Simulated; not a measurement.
# Ce2Cl4, a composed functional +U: a self-consistent calculation at fixed positions

Program: an electronic-structure code (development build), plane waves with its own PAW datasets. The cell is a known structure type with other elements put in, then strained and with its atoms displaced. It was generated, and needn't be a real material.

## Input

Lengths are in Å, energies in eV and positions fractional. Keys for the starting density, mixing and convergence are left out.

```yaml
crystal:
  lattice:
    - [6.440561, -0.068953, -0.073803]
    - [-0.072073, 6.886093, -0.00354]
    - [-0.048645, -0.002232, 4.261471]
  atoms:
    - { symbol: Ce, position: [0.00582, 0.994957, 0.991813] }
    - { symbol: Ce, position: [0.524273, 0.474104, 0.484656] }
    - { symbol: Cl, position: [0.252776, 0.342899, 0.0156] }
    - { symbol: Cl, position: [0.72033, 0.619974, 0.050196] }
    - { symbol: Cl, position: [0.71918, 0.126705, 0.497478] }
    - { symbol: Cl, position: [0.223549, 0.822238, 0.58474] }
kpoints:
  mp_grid: { grid: [3, 3, 4], shift: [0.5, 0.5, 0.0] }
magnetization:
  spin_polarized: false
scf:
  occupations: { method: methfessel_paxton, width: 0.0272 }
hamiltonian:
  pseudopotentials: { kind: paw }
  xc: { exchange: r2scan, correlation: pbe }
  hubbard:
    projectors: all-electron-ortho-atomic
    sites: [{ species: Ce, l: f, u_eff: 4.8 }]
basis:
  ecutwfc: 500
```

## Result

- Free energy: -17521.0442 eV per cell, -2920.1740 eV per atom (its zero depends on the PAW datasets)
- Energy extrapolated to zero smearing: -17521.0443 eV per cell
- Valence electrons: 52
- k-points at the start of the run: 19
- Spin: not polarised

Electrons near each atom are the smooth valence density's integral over a sphere (radii in Å: Ce 1.40, Cl 1.28). The spheres may overlap, only waves up to 11 Å⁻¹ are summed, and the values aren't ionic charges.

| Atom | Electrons |
|---|---|
| Ce 1 | 9.43 |
| Ce 2 | 9.49 |
| Cl 3 | 6.32 |
| Cl 4 | 6.39 |
| Cl 5 | 6.31 |
| Cl 6 | 6.33 |

Eigenvalues of the Hubbard occupation matrices (for one spin):

- Ce 1 4f: 0.00 0.00 0.00 0.00 0.01 0.01 0.80
- Ce 2 4f: 0.00 0.00 0.00 0.00 0.01 0.01 0.77

Long-wave Fourier components of the smooth valence density, as its integral over the cell times exp(-iG·r), in electrons:

| h k l | d, Å | Re | Im |
|---|---|---|---|
| 0 1 0 | 6.885 | -0.73 | -1.08 |
| 1 0 0 | 6.438 | -1.30 | 0.91 |
| 1 -1 0 | 4.753 | 15.3 | -3.46 |
| 1 1 0 | 4.654 | 16.4 | 1.45 |
| 0 0 1 | 4.261 | 0.43 | 0.12 |
| 0 1 -1 | 3.625 | 3.37 | -3.01 |
| 0 1 1 | 3.621 | 0.11 | 3.23 |
| 1 0 -1 | 3.591 | 7.93 | -3.54 |
| 1 0 1 | 3.516 | 14.3 | -0.40 |
| 0 2 0 | 3.442 | 7.21 | 0.98 |
| 2 0 0 | 3.219 | -4.40 | -6.07 |
| 1 -1 -1 | 3.198 | 11.8 | 4.07 |
| 1 1 -1 | 3.170 | -10.2 | -5.78 |
| 1 -1 1 | 3.148 | 12.7 | -2.04 |

This state isn't known to be the ground state.
